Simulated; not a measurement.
# Ag2As2Mg2, a composed functional: a self-consistent calculation at fixed positions

Program: an electronic-structure code (development build), plane waves with its own PAW datasets. The cell is a known structure type with other elements put in, then strained and with its atoms displaced. It was generated, and needn't be a real material.

## Input

Lengths are in Å, energies in eV and positions fractional. Keys for the starting density, mixing and convergence are left out.

```yaml
crystal:
  lattice:
    - [4.283633, 0.024427, -0.048904]
    - [0.024427, 4.246287, 0.012923]
    - [-0.077016, 0.020353, 6.720413]
  atoms:
    - { symbol: Ag, position: [0.01294, 0.917343, 0.958029] }
    - { symbol: Ag, position: [0.474315, 0.490661, 0.980156] }
    - { symbol: As, position: [0.522478, 0.031054, 0.75866] }
    - { symbol: As, position: [0.961681, 0.497328, 0.352733] }
    - { symbol: Mg, position: [0.357751, 0.862225, 0.285349] }
    - { symbol: Mg, position: [0.951447, 0.453617, 0.751305] }
kpoints:
  mp_grid: { grid: [4, 4, 3], shift: [0.5, 0.5, 0.0] }
magnetization:
  spin_polarized: false
scf:
  occupations: { method: gaussian, width: 0.0803 }
  lower_state_search: "off"
hamiltonian:
  pseudopotentials: { kind: paw }
  xc: { exchange: r2scan, correlation: pbesol }
basis:
  ecutwfc: 500
```

## Result

- Free energy: -28821.7888 eV per cell, -4803.6315 eV per atom (its zero depends on the PAW datasets)
- Energy extrapolated to zero smearing: -28821.7878 eV per cell
- Valence electrons: 88
- k-points at the start of the run: 24
- Spin: not polarised

Electrons near each atom are the smooth valence density's integral over a sphere (radii in Å: Ag 1.40, As 1.40, Mg 1.40). The spheres may overlap, only waves up to 11 Å⁻¹ are summed, and the values aren't ionic charges.

| Atom | Electrons |
|---|---|
| Ag 1 | 18.33 |
| Ag 2 | 18.29 |
| As 3 | 14.28 |
| As 4 | 14.07 |
| Mg 5 | 8.97 |
| Mg 6 | 9.15 |

Long-wave Fourier components of the smooth valence density, as the integral over the cell of the density times exp(-iG·r), in electrons:

| h k l | d, Å | Re | Im |
|---|---|---|---|
| 0 0 1 | 6.719 | 24.4 | 9.56 |
| 1 0 0 | 4.283 | 2.69 | -2.97 |
| 0 1 0 | 4.246 | -4.84 | 8.00 |
| 1 0 -1 | 3.650 | 0.56 | 2.61 |
| 0 1 1 | 3.600 | 12.2 | 14.2 |
| 0 1 -1 | 3.579 | -4.09 | -4.79 |
| 1 0 1 | 3.574 | -13.2 | -9.68 |
| 0 0 2 | 3.360 | -2.92 | 25.2 |
| 1 1 0 | 3.033 | 0.20 | -1.90 |
| 1 -1 0 | 2.998 | -11.0 | -8.92 |
| 1 1 -1 | 2.776 | 36.0 | 14.8 |
| 1 -1 -1 | 2.759 | 27.2 | -5.71 |
| 1 1 1 | 2.752 | 17.1 | 6.08 |
| 1 -1 1 | 2.717 | 27.6 | -2.22 |

This state isn't known to be the ground state.
